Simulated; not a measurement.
# MgRb2H4, a composed functional: a self-consistent calculation at fixed positions

Program: an electronic-structure code (development build), plane waves with its own PAW datasets. The cell is a known structure type with other elements put in, at an estimated volume. It was generated, and needn't be a real material.

## Input

Lengths are in Å, energies in eV and positions fractional. Keys for the starting density, mixing and convergence are left out.

```yaml
crystal:
  lattice:
    - [0.0, 4.249376, 0.0]
    - [4.249376, 0.0, 0.0]
    - [2.124688, 2.124688, -7.155167]
  atoms:
    - { symbol: Mg, position: [0.0, 0.0, 0.0] }
    - { symbol: Rb, position: [0.3513, 0.3513, 0.2974] }
    - { symbol: Rb, position: [0.6487, 0.6487, 0.7026] }
    - { symbol: H, position: [0.1472, 0.1472, 0.7056] }
    - { symbol: H, position: [0.8528, 0.8528, 0.2944] }
    - { symbol: H, position: [0.5, 0.0, 0.0] }
    - { symbol: H, position: [0.0, 0.5, 0.0] }
kpoints:
  mp_grid: { grid: [5, 5, 3], shift: [0.5, 0.5, 0.0] }
magnetization:
  spin_polarized: false
scf:
  occupations: { method: fermi_dirac }
  lower_state_search: "off"
hamiltonian:
  pseudopotentials: { kind: paw }
  xc: { exchange: { slater: 0.36, rpw86: 0.64 }, correlation: pbe }
basis:
  ecutwfc: 420
```

## Result

- Free energy: -8463.7728 eV per cell, -1209.1104 eV per atom (its zero depends on the PAW datasets)
- Energy extrapolated to zero smearing: -8463.7728 eV per cell
- Valence electrons: 32
- k-points at the start of the run: 24
- Spin: not polarised

Electrons near each atom are the smooth valence density's integral over a sphere (radii in Å: Mg 1.40, Rb 1.40, H 0.66). The spheres may overlap, only waves up to 11 Å⁻¹ are summed, and the values aren't ionic charges.

| Atom | Electrons |
|---|---|
| Mg 1 | 8.86 |
| Rb 2 | 7.46 |
| Rb 3 | 7.46 |
| H 4 | 0.61 |
| H 5 | 0.61 |
| H 6 | 0.62 |
| H 7 | 0.62 |

Long-wave Fourier components of the smooth valence density, as the integral over the cell of the density times exp(-iG·r), in electrons:

| h k l | d, Å | Re | Im |
|---|---|---|---|
| 0 0 1 | 7.155 | 6.21 | 0.00 |
| 0 1 0 | 4.074 | 2.36 | 0.00 |
| 0 1 1 | 4.074 | 2.36 | 0.00 |
| 1 0 0 | 4.074 | 2.36 | 0.00 |
| 1 0 1 | 4.074 | 2.36 | 0.00 |
| 0 0 2 | 3.578 | -0.68 | 0.00 |
| 0 1 2 | 3.173 | 14.1 | 0.00 |
| 0 1 -1 | 3.173 | 14.1 | 0.00 |
| 1 0 2 | 3.173 | 14.1 | 0.00 |
| 1 0 -1 | 3.173 | 14.1 | 0.00 |
| 1 1 1 | 3.005 | 15.5 | 0.00 |
| 1 -1 0 | 3.005 | 15.5 | 0.00 |
| 1 1 0 | 2.770 | 2.70 | 0.00 |
| 1 1 2 | 2.770 | 2.70 | 0.00 |

This state isn't known to be the ground state.
